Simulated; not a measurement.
# Na2Gd2S4, PBE: a self-consistent calculation at fixed positions

Program: an electronic-structure code (development build), plane waves with its own PAW datasets. The cell is strained, with displaced atoms. It was generated, and needn't be a real material.

## Input

Lengths are in Å, energies in eV and positions fractional. Keys for the starting density, mixing and convergence are left out.

```yaml
crystal:
  lattice:
    - [6.109166, 3.544984, 0.032199]
    - [-2.02308, 3.521932, 0.124745]
    - [-2.106285, 1.36423, 6.723704]
  atoms:
    - { symbol: Na, position: [0.009086, 0.989542, 0.008896] }
    - { symbol: Na, position: [0.495215, 0.517864, 0.999828] }
    - { symbol: Gd, position: [0.259721, 0.249072, 0.5036] }
    - { symbol: Gd, position: [0.744399, 0.754643, 0.506695] }
    - { symbol: S, position: [0.125339, 0.634989, 0.732938] }
    - { symbol: S, position: [0.630729, 0.140935, 0.746] }
    - { symbol: S, position: [0.382704, 0.860201, 0.273871] }
    - { symbol: S, position: [0.868087, 0.357435, 0.259453] }
kpoints:
  mp_grid: { grid: [3, 5, 3], shift: [0.5, 0.0, 0.0] }
magnetization:
  spin_polarized: false
scf:
  occupations: { method: fermi_dirac }
  lower_state_search: "off"
hamiltonian:
  pseudopotentials: { kind: paw }
  xc: pbe
basis:
  ecutwfc: 420
```

## Result

- Free energy: -25245.1693 eV per cell, -3155.6462 eV per atom (its zero depends on the PAW datasets)
- Energy extrapolated to zero smearing: -25244.3372 eV per cell
- Valence electrons: 78
- k-points at the start of the run: 23
- Spin: not polarised

Electrons near each atom are the smooth valence density's integral over a sphere (radii in Å: Na 1.40, Gd 1.40, S 1.32). The spheres may overlap, only waves up to 11 Å⁻¹ are summed, and the values aren't ionic charges.

| Atom | Electrons |
|---|---|
| Na 1 | 8.24 |
| Na 2 | 8.25 |
| Gd 3 | 15.77 |
| Gd 4 | 15.77 |
| S 5 | 5.32 |
| S 6 | 5.34 |
| S 7 | 5.36 |
| S 8 | 5.30 |

Long-wave Fourier components of the smooth valence density, as its integral over the cell times exp(-iG·r), in electrons:

| h k l | d, Å | Re | Im |
|---|---|---|---|
| 1 0 0 | 6.966 | -1.74 | -0.21 |
| 0 0 1 | 6.657 | -16.6 | 0.59 |
| 1 0 -1 | 5.268 | 1.52 | -0.02 |
| 1 0 1 | 4.458 | 1.27 | -0.31 |
| 0 1 1 | 3.948 | -0.62 | 0.28 |
| 0 1 0 | 3.815 | 0.41 | 1.15 |
| 1 -1 -1 | 3.487 | -9.41 | -0.21 |
| 2 0 0 | 3.483 | -9.58 | 0.20 |
| 1 1 0 | 3.436 | -7.87 | 0.07 |
| 1 1 1 | 3.385 | 24.0 | -1.95 |
| 0 0 2 | 3.329 | 24.2 | -1.76 |
| 2 0 -1 | 3.320 | 23.9 | 0.18 |
| 1 -1 0 | 3.263 | 23.8 | 0.37 |
| 1 0 -2 | 3.218 | -1.43 | 0.48 |

This state isn't known to be the ground state.
